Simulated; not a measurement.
# VGeO3, r2SCANh: a self-consistent calculation at fixed positions

Program: an electronic-structure code (development build), plane waves with its own PAW datasets. The cell is a known structure type with other elements put in, at an estimated volume. It was generated, and needn't be a real material.

## Input

Lengths are in Å, energies in eV and positions fractional. Keys for the starting density, mixing and convergence are left out.

```yaml
crystal:
  lattice:
    - [3.39458001, 0.0, 0.0]
    - [0.0, 3.39458001, 0.0]
    - [0.0, 0.0, 3.39458001]
  atoms:
    - { symbol: V, position: [0.0, 0.0, 0.0], spin: 2.0 }
    - { symbol: Ge, position: [0.5, 0.5, 0.5] }
    - { symbol: O, position: [0.0, 0.5, 0.5] }
    - { symbol: O, position: [0.5, 0.0, 0.5] }
    - { symbol: O, position: [0.5, 0.5, 0.0] }
kpoints:
  mp_grid: { grid: [5, 5, 5], shift: [0, 0, 0] }
magnetization:
  spin_polarized: true
scf:
  occupations: { method: gaussian, width: 0.1931 }
hamiltonian:
  pseudopotentials: { kind: paw }
  xc: r2scanh
basis:
  ecutwfc: 500
```

## Result

- Free energy: -8921.1869 eV per cell, -1784.2374 eV per atom (its zero depends on the PAW datasets)
- Energy extrapolated to zero smearing: -8921.1869 eV per cell
- Valence electrons: 45
- k-points at the start of the run: 10
- Spin: collinear
- Total spin moment of the cell: about 3.0 μB

Electrons near each atom are the smooth valence density's integral over a sphere (radii in Å: V 1.40, Ge 1.40, O 0.95). The spheres may overlap, only waves up to 11 Å⁻¹ are summed, and the values aren't ionic charges. The spin moments are the program's own, from other spheres that don't overlap.

| Atom | Electrons | Spin moment, μB |
|---|---|---|
| V 1 | 11.86 | 2.54 |
| Ge 2 | 17.82 | 0.00 |
| O 3 | 6.15 | 0.04 |
| O 4 | 6.15 | 0.04 |
| O 5 | 6.15 | 0.04 |

Long-wave Fourier components of the smooth valence density, as its integral over the cell times exp(-iG·r), in electrons:

| h k l | d, Å | Re | Im |
|---|---|---|---|
| 0 0 1 | 3.395 | -5.95 | 0.00 |
| 0 1 0 | 3.395 | -5.95 | 0.00 |
| 1 0 0 | 3.395 | -5.95 | 0.00 |
| 0 1 1 | 2.400 | 11.6 | 0.00 |
| 0 1 -1 | 2.400 | 11.5 | 0.00 |
| 1 0 1 | 2.400 | 11.5 | 0.00 |
| 1 0 -1 | 2.400 | 11.6 | 0.00 |
| 1 1 0 | 2.400 | 11.6 | 0.00 |
| 1 -1 0 | 2.400 | 11.5 | 0.00 |
| 1 1 1 | 1.960 | 7.63 | 0.00 |
| 1 1 -1 | 1.960 | 7.63 | 0.00 |
| 1 -1 1 | 1.960 | 7.68 | 0.00 |
| 1 -1 -1 | 1.960 | 7.63 | 0.00 |
| 0 0 2 | 1.697 | 18.5 | 0.00 |

This state isn't known to be the ground state. A hybrid can settle in a wrong state on a partly filled d or f shell, so these values are doubtful.
